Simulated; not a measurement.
# Ir4Sb4S4, PBE with spin-orbit coupling: a self-consistent calculation at fixed positions

Program: an electronic-structure code (development build), plane waves with its own PAW datasets. The cell matches entry 9001248 of the Crystallography Open Database, at 1.011 times its volume per atom.

## Input

Lengths are in Å, energies in eV and positions fractional. Keys for the starting density, mixing and convergence are left out.

```yaml
crystal:
  lattice:
    - [6.046613, 0.0, 0.0]
    - [0.0, 6.046613, 0.0]
    - [0.0, 0.0, 6.046613]
  atoms:
    - { symbol: Ir, position: [0.9933, 0.2612, 0.0022] }
    - { symbol: Ir, position: [0.0067, 0.7388, 0.5022] }
    - { symbol: Ir, position: [0.5067, 0.2612, 0.5022] }
    - { symbol: Ir, position: [0.4933, 0.7388, 0.0022] }
    - { symbol: Sb, position: [0.3776, 0.6276, 0.3776] }
    - { symbol: Sb, position: [0.6224, 0.3724, 0.8776] }
    - { symbol: Sb, position: [0.1224, 0.6276, 0.8776] }
    - { symbol: Sb, position: [0.8776, 0.3724, 0.3776] }
    - { symbol: S, position: [0.6224, 0.8724, 0.6224] }
    - { symbol: S, position: [0.3776, 0.1276, 0.1224] }
    - { symbol: S, position: [0.8776, 0.8724, 0.1224] }
    - { symbol: S, position: [0.1224, 0.1276, 0.6224] }
kpoints:
  mp_grid: { grid: [3, 3, 3], shift: [0.0, 0.0, 0.0] }
magnetization:
  noncollinear: true
  spin_orbit: true
scf:
  occupations: { method: gaussian, width: 0.02 }
hamiltonian:
  pseudopotentials: { kind: paw_fr }
  xc: pbe
basis:
  ecutwfc: 420
```

## Result

- Free energy: -77428.0397 eV per cell, -6452.3366 eV per atom (its zero depends on the PAW datasets)
- Energy extrapolated to zero smearing: -77428.0397 eV per cell
- Valence electrons: 152
- k-points at the start of the run: 8
- Spin: spinor wavefunctions, with every site's spin moment under 0.01 μB

Electrons near each atom are the smooth valence density's integral over a sphere (radii in Å: Ir 1.40, Sb 1.40, S 1.32). The spheres may overlap, only waves up to 11 Å⁻¹ are summed, and the values aren't ionic charges.

| Atom | Electrons |
|---|---|
| Ir 1 | 16.28 |
| Ir 2 | 16.28 |
| Ir 3 | 16.28 |
| Ir 4 | 16.28 |
| Sb 5 | 13.52 |
| Sb 6 | 13.52 |
| Sb 7 | 13.52 |
| Sb 8 | 13.52 |
| S 9 | 5.36 |
| S 10 | 5.36 |
| S 11 | 5.36 |
| S 12 | 5.36 |

Long-wave Fourier components of the smooth valence density, as its integral over the cell times exp(-iG·r), in electrons:

| h k l | d, Å | Re | Im |
|---|---|---|---|
| 0 1 0 | 6.047 | -26.4 | 0.00 |
| 1 1 0 | 4.276 | 16.7 | 0.00 |
| 1 -1 0 | 4.276 | -16.7 | 0.00 |
| 1 1 1 | 3.491 | -10.3 | -25.8 |
| 1 1 -1 | 3.491 | 10.3 | -25.8 |
| 1 -1 1 | 3.491 | 10.3 | 25.8 |
| 1 -1 -1 | 3.491 | -10.3 | 25.8 |
| 0 0 2 | 3.023 | 41.7 | 23.9 |
| 0 2 0 | 3.023 | -41.2 | 0.00 |
| 2 0 0 | 3.023 | 41.6 | 0.00 |
| 0 1 2 | 2.704 | -3.40 | -28.2 |
| 0 1 -2 | 2.704 | -3.40 | 28.2 |
| 1 2 0 | 2.704 | -28.6 | 0.00 |
| 1 -2 0 | 2.704 | 28.6 | 0.00 |

This state isn't known to be the ground state.
